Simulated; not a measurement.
# Yb4Pt4Si4, PBEsol: a self-consistent calculation at fixed positions

Program: an electronic-structure code (development build), plane waves with its own PAW datasets. The cell is a known structure type with other elements put in, at an estimated volume. It was generated, and needn't be a real material.

## Input

Lengths are in Å, energies in eV and positions fractional. Keys for the starting density, mixing and convergence are left out.

```yaml
crystal:
  lattice:
    - [6.886196, 0.0, 0.0]
    - [0.0, 4.213186, 0.0]
    - [0.0, 0.0, 7.353006]
  atoms:
    - { symbol: Yb, position: [0.006, 0.25, 0.6978] }
    - { symbol: Yb, position: [0.494, 0.75, 0.1978] }
    - { symbol: Yb, position: [0.506, 0.25, 0.8022] }
    - { symbol: Yb, position: [0.994, 0.75, 0.3022] }
    - { symbol: Pt, position: [0.193, 0.25, 0.086] }
    - { symbol: Pt, position: [0.307, 0.75, 0.586] }
    - { symbol: Pt, position: [0.693, 0.25, 0.414] }
    - { symbol: Pt, position: [0.807, 0.75, 0.914] }
    - { symbol: Si, position: [0.305, 0.25, 0.431] }
    - { symbol: Si, position: [0.195, 0.75, 0.931] }
    - { symbol: Si, position: [0.805, 0.25, 0.069] }
    - { symbol: Si, position: [0.695, 0.75, 0.569] }
kpoints:
  mp_grid: { grid: [3, 4, 3], shift: [0.0, 0.0, 0.5] }
magnetization:
  spin_polarized: false
scf:
  occupations: { method: fermi_dirac }
  lower_state_search: "off"
hamiltonian:
  pseudopotentials: { kind: paw }
  xc: pbesol
basis:
  ecutwfc: 420
```

## Result

- Free energy: -106740.3090 eV per cell, -8895.0258 eV per atom (its zero depends on the PAW datasets)
- Energy extrapolated to zero smearing: -106740.0378 eV per cell
- Valence electrons: 184
- k-points at the start of the run: 12
- Spin: not polarised

Electrons near each atom are the smooth valence density's integral over a sphere (radii in Å: Yb 1.40, Pt 1.40, Si 1.40). The spheres may overlap, only waves up to 11 Å⁻¹ are summed, and the values aren't ionic charges.

| Atom | Electrons |
|---|---|
| Yb 1 | 22.17 |
| Yb 2 | 22.17 |
| Yb 3 | 22.17 |
| Yb 4 | 22.17 |
| Pt 5 | 17.24 |
| Pt 6 | 17.24 |
| Pt 7 | 17.24 |
| Pt 8 | 17.24 |
| Si 9 | 3.66 |
| Si 10 | 3.66 |
| Si 11 | 3.66 |
| Si 12 | 3.66 |

Long-wave Fourier components of the smooth valence density, as its integral over the cell times exp(-iG·r), in electrons:

| h k l | d, Å | Re | Im |
|---|---|---|---|
| 1 0 1 | 5.026 | -5.33 | 0.00 |
| 1 0 -1 | 5.026 | -5.33 | 0.00 |
| 0 0 2 | 3.676 | -29.5 | 0.00 |
| 0 1 1 | 3.656 | 40.1 | 0.00 |
| 0 1 -1 | 3.656 | -40.1 | 0.00 |
| 2 0 0 | 3.443 | 29.1 | 0.00 |
| 1 0 2 | 3.243 | -36.3 | 0.00 |
| 1 0 -2 | 3.243 | 36.3 | 0.00 |
| 1 1 1 | 3.229 | -31.9 | 0.00 |
| 1 1 -1 | 3.229 | -31.9 | 0.00 |
| 1 -1 1 | 3.229 | 31.9 | 0.00 |
| 1 -1 -1 | 3.229 | 31.9 | 0.00 |
| 2 0 1 | 3.118 | -9.09 | 0.00 |
| 2 0 -1 | 3.118 | 9.09 | 0.00 |

This state isn't known to be the ground state.
